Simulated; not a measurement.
# F6Cs2Ni, a composed functional: a self-consistent calculation at fixed positions

Program: an electronic-structure code (development build), plane waves with its own PAW datasets. The cell is a known structure type with other elements put in, at an estimated volume. It was generated, and needn't be a real material.

## Input

Lengths are in Å, energies in eV and positions fractional. Keys for the starting density, mixing and convergence are left out.

```yaml
crystal:
  lattice:
    - [0.0, 4.253512, 4.253512]
    - [4.253512, 0.0, 4.253512]
    - [4.253512, 4.253512, 0.0]
  atoms:
    - { symbol: F, position: [0.805, 0.195, 0.195] }
    - { symbol: F, position: [0.195, 0.805, 0.195] }
    - { symbol: F, position: [0.195, 0.805, 0.805] }
    - { symbol: F, position: [0.805, 0.195, 0.805] }
    - { symbol: F, position: [0.195, 0.195, 0.805] }
    - { symbol: F, position: [0.805, 0.805, 0.195] }
    - { symbol: Cs, position: [0.25, 0.25, 0.25] }
    - { symbol: Cs, position: [0.75, 0.75, 0.75] }
    - { symbol: Ni, position: [0.0, 0.0, 0.0] }
kpoints:
  mp_grid: { grid: [2, 2, 2], shift: [0, 0, 0] }
magnetization:
  spin_polarized: false
scf:
  occupations: { method: fermi_dirac }
hamiltonian:
  pseudopotentials: { kind: paw }
  xc:
    exchange: pbe
    correlation: pbe
    exx: { coeff: 0.298, omega: 0.231 }
basis:
  ecutwfc: 420
```

## Result

The hybrid ran on the mesh above. Its free energy and density were then corrected to a 4×4×4 mesh, by adding the change that a PBE run showed between the two meshes.

- Free energy: -22041.8978 eV per cell, -2449.0998 eV per atom (its zero depends on the PAW datasets)
- Valence electrons: 78
- k-points at the start of the run: 3
- Spin: not polarised

Electrons near each atom are the smooth valence density's integral over a sphere (radii in Å: F 0.96, Cs 1.40, Ni 1.38). The spheres may overlap, only waves up to 11 Å⁻¹ are summed, and the values aren't ionic charges.

| Atom | Electrons |
|---|---|
| F 1 | 6.84 |
| F 2 | 6.84 |
| F 3 | 6.84 |
| F 4 | 6.84 |
| F 5 | 6.84 |
| F 6 | 6.84 |
| Cs 7 | 6.74 |
| Cs 8 | 6.74 |
| Ni 9 | 22.48 |

Long-wave Fourier components of the smooth valence density, as its integral over the cell times exp(-iG·r), in electrons:

| h k l | d, Å | Re | Im |
|---|---|---|---|
| 0 0 1 | 4.912 | 28.7 | 0.00 |
| 0 1 0 | 4.912 | 28.7 | 0.00 |
| 1 0 0 | 4.912 | 28.7 | 0.00 |
| 1 1 1 | 4.912 | 28.7 | 0.00 |
| 0 1 1 | 4.253 | 20.3 | 0.00 |
| 1 0 1 | 4.253 | 20.3 | 0.00 |
| 1 1 0 | 4.253 | 20.3 | 0.00 |
| 0 1 -1 | 3.008 | 13.2 | 0.00 |
| 1 0 -1 | 3.008 | 13.2 | 0.00 |
| 1 1 2 | 3.008 | 13.2 | 0.00 |
| 1 2 1 | 3.008 | 13.2 | 0.00 |
| 1 -1 0 | 3.008 | 13.2 | 0.00 |
| 2 1 1 | 3.008 | 13.2 | 0.00 |
| 0 1 2 | 2.565 | 10.3 | 0.00 |

This state isn't known to be the ground state.
